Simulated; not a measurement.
# O7Be4Te, r2SCAN: a self-consistent calculation at fixed positions

Program: an electronic-structure code (development build), plane waves with its own PAW datasets. The cell is strained, with displaced atoms. It was generated, and needn't be a real material.

## Input

Lengths are in Å, energies in eV and positions fractional. Keys for the starting density, mixing and convergence are left out.

```yaml
crystal:
  lattice:
    - [0.081507, 3.943301, 3.7448]
    - [3.976864, 0.051059, 3.775247]
    - [3.875925, 3.87281, 0.151998]
  atoms:
    - { symbol: O, position: [0.745956, 0.746507, 0.758369] }
    - { symbol: O, position: [0.731899, 0.251731, 0.261238] }
    - { symbol: O, position: [0.747296, 0.262342, 0.753674] }
    - { symbol: O, position: [0.264652, 0.743285, 0.746682] }
    - { symbol: O, position: [0.244219, 0.741713, 0.254718] }
    - { symbol: O, position: [0.733132, 0.748921, 0.246261] }
    - { symbol: O, position: [0.255308, 0.249814, 0.736244] }
    - { symbol: Be, position: [0.636114, 0.629861, 0.623461] }
    - { symbol: Be, position: [0.118429, 0.626049, 0.623865] }
    - { symbol: Be, position: [0.630403, 0.613103, 0.133723] }
    - { symbol: Be, position: [0.622443, 0.143341, 0.612902] }
    - { symbol: Te, position: [0.006697, 0.994299, 0.006649] }
kpoints:
  mp_grid: { grid: [4, 4, 4], shift: [0.5, 0.0, 0.5] }
magnetization:
  spin_polarized: false
scf:
  occupations: { method: fermi_dirac }
  lower_state_search: "off"
hamiltonian:
  pseudopotentials: { kind: paw }
  xc: r2scan
basis:
  ecutwfc: 500
```

## Result

- Free energy: -11357.4086 eV per cell, -946.4507 eV per atom (its zero depends on the PAW datasets)
- Energy extrapolated to zero smearing: -11357.4086 eV per cell
- Valence electrons: 66
- k-points at the start of the run: 32
- Spin: not polarised

Electrons near each atom are the smooth valence density's integral over a sphere (radii in Å: O 0.95, Be 1.31, Te 1.40). The spheres may overlap, only waves up to 11 Å⁻¹ are summed, and the values aren't ionic charges.

| Atom | Electrons |
|---|---|
| O 1 | 5.96 |
| O 2 | 5.94 |
| O 3 | 5.85 |
| O 4 | 5.85 |
| O 5 | 5.94 |
| O 6 | 5.93 |
| O 7 | 5.95 |
| Be 8 | 4.53 |
| Be 9 | 4.24 |
| Be 10 | 4.64 |
| Be 11 | 4.40 |
| Te 12 | 15.16 |

Long-wave Fourier components of the smooth valence density, as the integral over the cell of the density times exp(-iG·r), in electrons:

| h k l | d, Å | Re | Im |
|---|---|---|---|
| 1 1 1 | 4.516 | 11.1 | -7.38 |
| 0 1 0 | 4.433 | 9.07 | 7.02 |
| 1 0 0 | 4.385 | 8.46 | 6.26 |
| 0 0 1 | 4.276 | 9.49 | 6.04 |
| 0 1 1 | 3.882 | 15.8 | 0.40 |
| 1 0 1 | 3.881 | 15.7 | 0.03 |
| 1 1 0 | 3.679 | 15.4 | -0.32 |
| 1 -1 0 | 2.753 | 4.15 | -0.84 |
| 1 2 1 | 2.737 | 4.02 | -1.11 |
| 1 1 2 | 2.736 | 3.97 | 0.94 |
| 2 1 1 | 2.714 | 4.09 | -1.83 |
| 0 1 -1 | 2.628 | 3.91 | 1.61 |
| 1 0 -1 | 2.608 | 3.98 | 0.54 |
| 1 2 2 | 2.365 | 9.05 | 3.04 |

This state isn't known to be the ground state.
